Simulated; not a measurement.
# Zn3Te4N8H16, r2SCAN: a self-consistent calculation at fixed positions

Program: an electronic-structure code (development build), plane waves with its own PAW datasets. The cell is a crystal's, with a point defect. It was generated, and needn't be a real material.

## Input

Lengths are in Å, energies in eV and positions fractional. Keys for the starting density, mixing and convergence are left out.

```yaml
crystal:
  lattice:
    - [8.481044, -0.080125, 0.047537]
    - [-0.065525, 6.921623, 0.01863]
    - [-1.097694, 0.030218, 7.382044]
  atoms:
    - { symbol: Zn, position: [0.384117, 0.955369, 0.554342] }
    - { symbol: Zn, position: [0.89264, 0.950557, 0.547914] }
    - { symbol: Zn, position: [0.61725, 0.450335, 0.437794] }
    - { symbol: Te, position: [0.379372, 0.320975, 0.630418] }
    - { symbol: Te, position: [0.895595, 0.32167, 0.623216] }
    - { symbol: Te, position: [0.106736, 0.823666, 0.366652] }
    - { symbol: Te, position: [0.606978, 0.832776, 0.381506] }
    - { symbol: "N", position: [0.416029, 0.836391, 0.816141] }
    - { symbol: "N", position: [0.910806, 0.84012, 0.807643] }
    - { symbol: "N", position: [0.084273, 0.34313, 0.183747] }
    - { symbol: "N", position: [0.58379, 0.338726, 0.182424] }
    - { symbol: H, position: [0.406247, 0.687607, 0.804141] }
    - { symbol: H, position: [0.909816, 0.679586, 0.816582] }
    - { symbol: H, position: [0.095941, 0.194789, 0.176141] }
    - { symbol: H, position: [0.586983, 0.195721, 0.192472] }
    - { symbol: H, position: [0.031756, 0.866481, 0.87875] }
    - { symbol: H, position: [0.530855, 0.859386, 0.880206] }
    - { symbol: H, position: [0.461584, 0.362648, 0.11268] }
    - { symbol: H, position: [0.974766, 0.374779, 0.11512] }
    - { symbol: "N", position: [0.300688, 0.909387, 0.92851] }
    - { symbol: "N", position: [0.802631, 0.900874, 0.937806] }
    - { symbol: "N", position: [0.201093, 0.409646, 0.066775] }
    - { symbol: "N", position: [0.701935, 0.413601, 0.073747] }
    - { symbol: H, position: [0.297582, 0.045934, 0.923167] }
    - { symbol: H, position: [0.79588, 0.043432, 0.913189] }
    - { symbol: H, position: [0.209237, 0.545141, 0.082906] }
    - { symbol: H, position: [0.699224, 0.531961, 0.088459] }
    - { symbol: H, position: [0.371358, 0.887209, 0.049643] }
    - { symbol: H, position: [0.873462, 0.886097, 0.054508] }
    - { symbol: H, position: [0.127204, 0.387017, 0.953696] }
    - { symbol: H, position: [0.62027, 0.380231, 0.945598] }
kpoints:
  mp_grid: { grid: [2, 3, 3], shift: [0.0, 0.0, 0.0] }
magnetization:
  spin_polarized: false
scf:
  occupations: { method: fermi_dirac }
  lower_state_search: "off"
hamiltonian:
  pseudopotentials: { kind: paw }
  xc: r2scan
basis:
  ecutwfc: 500
```

## Result

- Free energy: -41290.7900 eV per cell, -1331.9610 eV per atom (its zero depends on the PAW datasets)
- Energy extrapolated to zero smearing: -41290.6981 eV per cell
- Valence electrons: 156
- k-points at the start of the run: 10
- Spin: not polarised

Electrons near each atom are the smooth valence density's integral over a sphere (radii in Å: Zn 1.40, Te 1.40, N 1.02, H 0.66). The spheres may overlap, only waves up to 11 Å⁻¹ are summed, and the values aren't ionic charges.

| Atom | Electrons |
|---|---|
| Zn 1 | 11.31 |
| Zn 2 | 11.34 |
| Zn 3 | 11.24 |
| Te 4 | 14.06 |
| Te 5 | 14.06 |
| Te 6 | 14.07 |
| Te 7 | 14.21 |
| N 8 | 5.45 |
| N 9 | 5.29 |
| N 10 | 5.41 |
| N 11 | 5.47 |
| H 12 | 0.93 |
| H 13 | 0.81 |
| H 14 | 0.94 |
| H 15 | 1.01 |
| H 16 | 0.83 |
| H 17 | 0.94 |
| H 18 | 0.81 |
| H 19 | 0.97 |
| N 20 | 5.50 |
| N 21 | 5.45 |
| N 22 | 5.55 |
| N 23 | 5.56 |
| H 24 | 1.11 |
| H 25 | 1.00 |
| H 26 | 1.12 |
| H 27 | 1.42 |
| H 28 | 0.97 |
| H 29 | 1.02 |
| H 30 | 1.04 |
| H 31 | 0.80 |

Long-wave Fourier components of the smooth valence density, as its integral over the cell times exp(-iG·r), in electrons:

| h k l | d, Å | Re | Im |
|---|---|---|---|
| 1 0 0 | 8.395 | -7.00 | 5.87 |
| 0 0 1 | 7.388 | -37.3 | 2.74 |
| 0 1 0 | 6.921 | 11.1 | 2.65 |
| 1 0 -1 | 5.981 | 2.82 | -9.00 |
| 1 -1 0 | 5.388 | 5.60 | -8.45 |
| 1 1 0 | 5.294 | 7.49 | -4.02 |
| 1 0 1 | 5.194 | 9.99 | -4.25 |
| 0 1 1 | 5.065 | -1.64 | 6.55 |
| 0 1 -1 | 5.037 | -19.9 | -11.6 |
| 1 -1 -1 | 4.564 | -0.25 | 7.62 |
| 1 1 -1 | 4.487 | -6.82 | 9.14 |
| 2 0 0 | 4.197 | 9.03 | 9.94 |
| 1 -1 1 | 4.168 | -8.45 | 6.01 |
| 1 1 1 | 4.140 | -7.60 | -0.73 |

This state isn't known to be the ground state.
